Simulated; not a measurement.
# H4K2N2, PBE0: a self-consistent calculation at fixed positions

Program: an electronic-structure code (development build), plane waves with its own PAW datasets. The cell is strained, with displaced atoms. It was generated, and needn't be a real material.

## Input

Lengths are in Å, energies in eV and positions fractional. Keys for the starting density, mixing and convergence are left out.

```yaml
crystal:
  lattice:
    - [4.652834, -0.056001, 0.119066]
    - [-0.047673, 3.91023, -0.140696]
    - [-0.477295, -0.215442, 6.373533]
  atoms:
    - { symbol: H, position: [0.292387, 0.040495, 0.870987] }
    - { symbol: H, position: [0.689082, 0.543053, 0.107147] }
    - { symbol: H, position: [0.709174, 0.955453, 0.121844] }
    - { symbol: H, position: [0.302915, 0.460412, 0.854939] }
    - { symbol: K, position: [0.229107, 0.27264, 0.307092] }
    - { symbol: K, position: [0.767043, 0.749607, 0.6997] }
    - { symbol: "N", position: [0.29098, 0.232396, 0.776585] }
    - { symbol: "N", position: [0.71937, 0.753588, 0.222507] }
kpoints:
  mp_grid: { grid: [3, 3, 2], shift: [0, 0, 0] }
magnetization:
  spin_polarized: false
scf:
  occupations: { method: cold, width: 0.0142 }
hamiltonian:
  pseudopotentials: { kind: paw }
  xc: pbe0
basis:
  ecutwfc: 420
```

## Result

The hybrid ran on the mesh above. Its free energy and density were then corrected to a 4×5×3 mesh, by adding the change that a PBE run showed between the two meshes.

- Free energy: -3911.7711 eV per cell, -488.9714 eV per atom (its zero depends on the PAW datasets)
- Valence electrons: 32
- k-points at the start of the run: 10
- Spin: not polarised

Electrons near each atom are the smooth valence density's integral over a sphere (radii in Å: H 0.66, K 1.40, N 1.02). The spheres may overlap, only waves up to 11 Å⁻¹ are summed, and the values aren't ionic charges.

| Atom | Electrons |
|---|---|
| H 1 | 1.02 |
| H 2 | 0.90 |
| H 3 | 0.92 |
| H 4 | 1.03 |
| K 5 | 7.82 |
| K 6 | 7.82 |
| N 7 | 5.26 |
| N 8 | 5.11 |

Long-wave Fourier components of the smooth valence density, as its integral over the cell times exp(-iG·r), in electrons:

| h k l | d, Å | Re | Im |
|---|---|---|---|
| 0 0 1 | 6.372 | -1.04 | 0.26 |
| 1 0 0 | 4.647 | -1.32 | 0.06 |
| 0 1 0 | 3.902 | -0.28 | 0.07 |
| 1 0 -1 | 3.849 | 0.22 | 0.83 |
| 1 0 1 | 3.667 | -2.78 | -0.01 |
| 0 1 -1 | 3.437 | 2.43 | -0.73 |
| 0 1 1 | 3.229 | -1.64 | 1.25 |
| 0 0 2 | 3.186 | -15.5 | 0.28 |
| 1 -1 0 | 3.031 | 17.7 | 0.28 |
| 1 1 0 | 2.947 | -17.5 | 0.49 |
| 1 1 -1 | 2.766 | 3.27 | -0.13 |
| 1 -1 1 | 2.760 | 2.12 | -0.26 |
| 1 -1 -1 | 2.715 | -5.18 | -0.51 |
| 1 0 -2 | 2.692 | -9.05 | -0.05 |

This state isn't known to be the ground state.
